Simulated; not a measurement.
# ReBr6K2, a composed functional: a self-consistent calculation at fixed positions

Program: an electronic-structure code (development build), plane waves with its own PAW datasets. The cell is a slab in vacuum. It was generated, and needn't be a real material.

## Input

Lengths are in Å, energies in eV and positions fractional. Keys for the starting density, mixing and convergence are left out.

```yaml
crystal:
  lattice:
    - [7.524214, 0.0, 0.0]
    - [3.700641, -6.487115, 0.0]
    - [0.0, 0.0, 21.85719473]
  atoms:
    - { symbol: Re, position: [0.323145, 0.317992, 0.61111203] }
    - { symbol: Br, position: [0.272198, 0.813242, 0.38888797] }
    - { symbol: Br, position: [0.850179, 0.232086, 0.39565761] }
    - { symbol: Br, position: [0.971874, 0.478521, 0.53370483] }
    - { symbol: Br, position: [0.408238, 0.970063, 0.53249307] }
    - { symbol: Br, position: [0.468866, 0.449806, 0.53405501] }
    - { symbol: Br, position: [0.785715, 0.815343, 0.39048683] }
    - { symbol: K, position: [0.2605, 0.259501, 0.39434122] }
    - { symbol: K, position: [0.97268, 0.955265, 0.52851744] }
kpoints:
  mp_grid: { grid: [3, 3, 1], shift: [0.0, 0.0, 0.0] }
magnetization:
  spin_polarized: false
scf:
  occupations: { method: fermi_dirac }
  lower_state_search: "off"
hamiltonian:
  pseudopotentials: { kind: paw }
  xc: { exchange: r2scan, correlation: pbesol }
efield:
  axis: 3
  dipole_correction: true
  amplitude: -0.21
basis:
  ecutwfc: 500
```

## Result

- Free energy: -30779.4546 eV per cell, -3419.9394 eV per atom (its zero depends on the PAW datasets)
- Energy extrapolated to zero smearing: -30779.2804 eV per cell
- Valence electrons: 75
- k-points at the start of the run: 5
- Spin: not polarised

Electrons near each atom are the smooth valence density's integral over a sphere (radii in Å: Re 1.40, Br 1.40, K 1.40). The spheres may overlap, only waves up to 11 Å⁻¹ are summed, and the values aren't ionic charges.

| Atom | Electrons |
|---|---|
| Re 1 | 13.11 |
| Br 2 | 5.90 |
| Br 3 | 5.92 |
| Br 4 | 5.99 |
| Br 5 | 5.99 |
| Br 6 | 6.07 |
| Br 7 | 5.90 |
| K 8 | 7.79 |
| K 9 | 7.79 |

Long-wave Fourier components of the smooth valence density, as the integral over the cell of the density times exp(-iG·r), in electrons:

| h k l | d, Å | Re | Im |
|---|---|---|---|
| 0 0 1 | 21.857 | -63.3 | -3.15 |
| 0 0 2 | 10.929 | 34.7 | 2.59 |
| 0 0 3 | 7.286 | -3.56 | 2.89 |
| 1 0 0 | 6.536 | 0.33 | -16.3 |
| 0 1 0 | 6.487 | 1.16 | -13.5 |
| 1 1 0 | 6.482 | -8.30 | 8.65 |
| 1 0 1 | 6.262 | 5.05 | 7.37 |
| 1 0 -1 | 6.262 | -6.95 | 18.3 |
| 0 1 1 | 6.219 | 4.80 | 3.95 |
| 0 1 -1 | 6.219 | -7.48 | 16.8 |
| 1 1 1 | 6.215 | -1.25 | -10.4 |
| 1 1 -1 | 6.215 | 13.1 | -2.83 |
| 1 0 2 | 5.609 | -6.44 | 3.70 |
| 1 0 -2 | 5.609 | 11.3 | -12.1 |

This state isn't known to be the ground state.
